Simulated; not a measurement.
# Os2Ca2S2O2, r2SCAN: a self-consistent calculation at fixed positions

Program: an electronic-structure code (development build), plane waves with its own PAW datasets. The cell is a known structure type with other elements put in, then strained and with its atoms displaced. It was generated, and needn't be a real material.

## Input

Lengths are in Å, energies in eV and positions fractional. Keys for the starting density, mixing and convergence are left out.

```yaml
crystal:
  lattice:
    - [1.88733, 3.270362, 0.03472]
    - [-1.85763, 3.253214, -0.01041]
    - [0.136514, 0.042456, 11.239768]
  atoms:
    - { symbol: Os, position: [0.021217, 0.024998, 0.439684] }
    - { symbol: Os, position: [0.022992, 0.952433, 0.949767] }
    - { symbol: Ca, position: [0.28178, 0.338764, 0.723565] }
    - { symbol: Ca, position: [0.669807, 0.660432, 0.204918] }
    - { symbol: S, position: [0.737232, 0.645974, 0.522168] }
    - { symbol: S, position: [0.385299, 0.34848, 0.026225] }
    - { symbol: O, position: [0.012015, 0.00758, 0.262881] }
    - { symbol: O, position: [0.048917, 0.996339, 0.779301] }
kpoints:
  mp_grid: { grid: [6, 6, 2], shift: [0.0, 0.0, 0.0] }
magnetization:
  spin_polarized: false
scf:
  occupations: { method: gaussian, width: 0.0665 }
  lower_state_search: "off"
hamiltonian:
  pseudopotentials: { kind: paw }
  xc: r2scan
basis:
  ecutwfc: 500
```

## Result

- Free energy: -29391.0337 eV per cell, -3673.8792 eV per atom (its zero depends on the PAW datasets)
- Energy extrapolated to zero smearing: -29391.0309 eV per cell
- Valence electrons: 76
- k-points at the start of the run: 40
- Spin: not polarised

Electrons near each atom are the smooth valence density's integral over a sphere (radii in Å: Os 1.40, Ca 1.40, S 1.32, O 0.95). The spheres may overlap, only waves up to 11 Å⁻¹ are summed, and the values aren't ionic charges.

| Atom | Electrons |
|---|---|
| Os 1 | 15.00 |
| Os 2 | 15.22 |
| Ca 3 | 8.76 |
| Ca 4 | 8.63 |
| S 5 | 5.67 |
| S 6 | 5.83 |
| O 7 | 5.74 |
| O 8 | 5.81 |

Long-wave Fourier components of the smooth valence density, as its integral over the cell times exp(-iG·r), in electrons:

| h k l | d, Å | Re | Im |
|---|---|---|---|
| 0 0 1 | 11.237 | 1.99 | -0.90 |
| 0 0 2 | 5.619 | 4.43 | 10.1 |
| 0 0 3 | 3.746 | -1.60 | -2.14 |
| 1 1 0 | 3.262 | 18.6 | -3.37 |
| 1 0 0 | 3.260 | 22.2 | -4.14 |
| 0 1 0 | 3.235 | 18.6 | 1.15 |
| 1 0 1 | 3.152 | 9.16 | -1.47 |
| 1 1 1 | 3.139 | -6.37 | 3.82 |
| 1 1 -1 | 3.126 | 11.4 | 8.59 |
| 0 1 -1 | 3.123 | -7.06 | 2.66 |
| 1 0 -1 | 3.110 | -12.6 | -3.61 |
| 0 1 1 | 3.094 | 7.23 | 1.21 |
| 1 0 2 | 2.850 | 9.19 | 16.9 |
| 1 1 2 | 2.830 | 8.94 | 18.0 |

This state isn't known to be the ground state.
